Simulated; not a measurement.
# F4Cl4Sn4, a composed functional: a self-consistent calculation at fixed positions

Program: an electronic-structure code (development build), plane waves with its own PAW datasets. The cell is disordered. It was generated, and needn't be a real material.

## Input

Lengths are in Å, energies in eV and positions fractional. Keys for the starting density, mixing and convergence are left out.

```yaml
crystal:
  lattice:
    - [6.544664, -0.22292, 0.460384]
    - [0.068097, 6.624938, 0.787103]
    - [-1.34942, 0.686138, 6.761265]
  atoms:
    - { symbol: F, position: [0.544867, 0.222172, 0.093615] }
    - { symbol: F, position: [0.690348, 0.668469, 0.604353] }
    - { symbol: F, position: [0.19518, 0.527105, 0.307756] }
    - { symbol: F, position: [0.214212, 0.163975, 0.070579] }
    - { symbol: Cl, position: [0.615895, 0.424689, 0.367556] }
    - { symbol: Cl, position: [0.45617, 0.027661, 0.581695] }
    - { symbol: Cl, position: [0.431101, 0.833321, 0.250005] }
    - { symbol: Cl, position: [0.638341, 0.748931, 0.936754] }
    - { symbol: Sn, position: [0.905897, 0.027216, 0.31731] }
    - { symbol: Sn, position: [0.334758, 0.422603, 0.720807] }
    - { symbol: Sn, position: [0.085775, 0.828592, 0.81402] }
    - { symbol: Sn, position: [0.843222, 0.278955, 0.816152] }
kpoints:
  mp_grid: { grid: [3, 3, 3], shift: [0.0, 0.0, 0.5] }
magnetization:
  spin_polarized: false
scf:
  occupations: { method: fermi_dirac }
  lower_state_search: "off"
hamiltonian:
  pseudopotentials: { kind: paw }
  xc:
    exchange: { pbe: { weight: 1.0, kappa: 0.911, mu: 0.1775 } }
    correlation: lda
basis:
  ecutwfc: 420
```

## Result

- Free energy: -31793.8347 eV per cell, -2649.4862 eV per atom (its zero depends on the PAW datasets)
- Energy extrapolated to zero smearing: -31793.6709 eV per cell
- Valence electrons: 112
- k-points at the start of the run: 14
- Spin: not polarised

Electrons near each atom are the smooth valence density's integral over a sphere (radii in Å: F 0.96, Cl 1.28, Sn 1.40). The spheres may overlap, only waves up to 11 Å⁻¹ are summed, and the values aren't ionic charges.

| Atom | Electrons |
|---|---|
| F 1 | 6.56 |
| F 2 | 6.59 |
| F 3 | 6.57 |
| F 4 | 6.58 |
| Cl 5 | 6.01 |
| Cl 6 | 6.10 |
| Cl 7 | 5.98 |
| Cl 8 | 6.08 |
| Sn 9 | 11.75 |
| Sn 10 | 11.80 |
| Sn 11 | 11.87 |
| Sn 12 | 11.85 |

Long-wave Fourier components of the smooth valence density, as its integral over the cell times exp(-iG·r), in electrons:

| h k l | d, Å | Re | Im |
|---|---|---|---|
| 0 0 1 | 6.716 | 2.62 | 8.77 |
| 0 1 0 | 6.521 | 2.84 | -6.74 |
| 1 0 0 | 6.509 | -4.35 | -0.15 |
| 0 1 1 | 5.267 | 3.10 | -17.3 |
| 1 0 -1 | 5.007 | 4.85 | -7.28 |
| 1 1 0 | 4.636 | 12.9 | 5.70 |
| 1 -1 0 | 4.578 | 9.72 | 2.51 |
| 1 0 1 | 4.399 | 3.83 | 0.08 |
| 1 -1 -1 | 4.290 | -10.8 | -6.44 |
| 0 1 -1 | 4.251 | 8.88 | 2.97 |
| 1 1 1 | 3.924 | 1.81 | -2.76 |
| 1 1 -1 | 3.715 | -1.73 | -3.00 |
| 1 -1 1 | 3.421 | 3.93 | -5.20 |
| 0 0 2 | 3.358 | -22.5 | 8.02 |

This state isn't known to be the ground state.
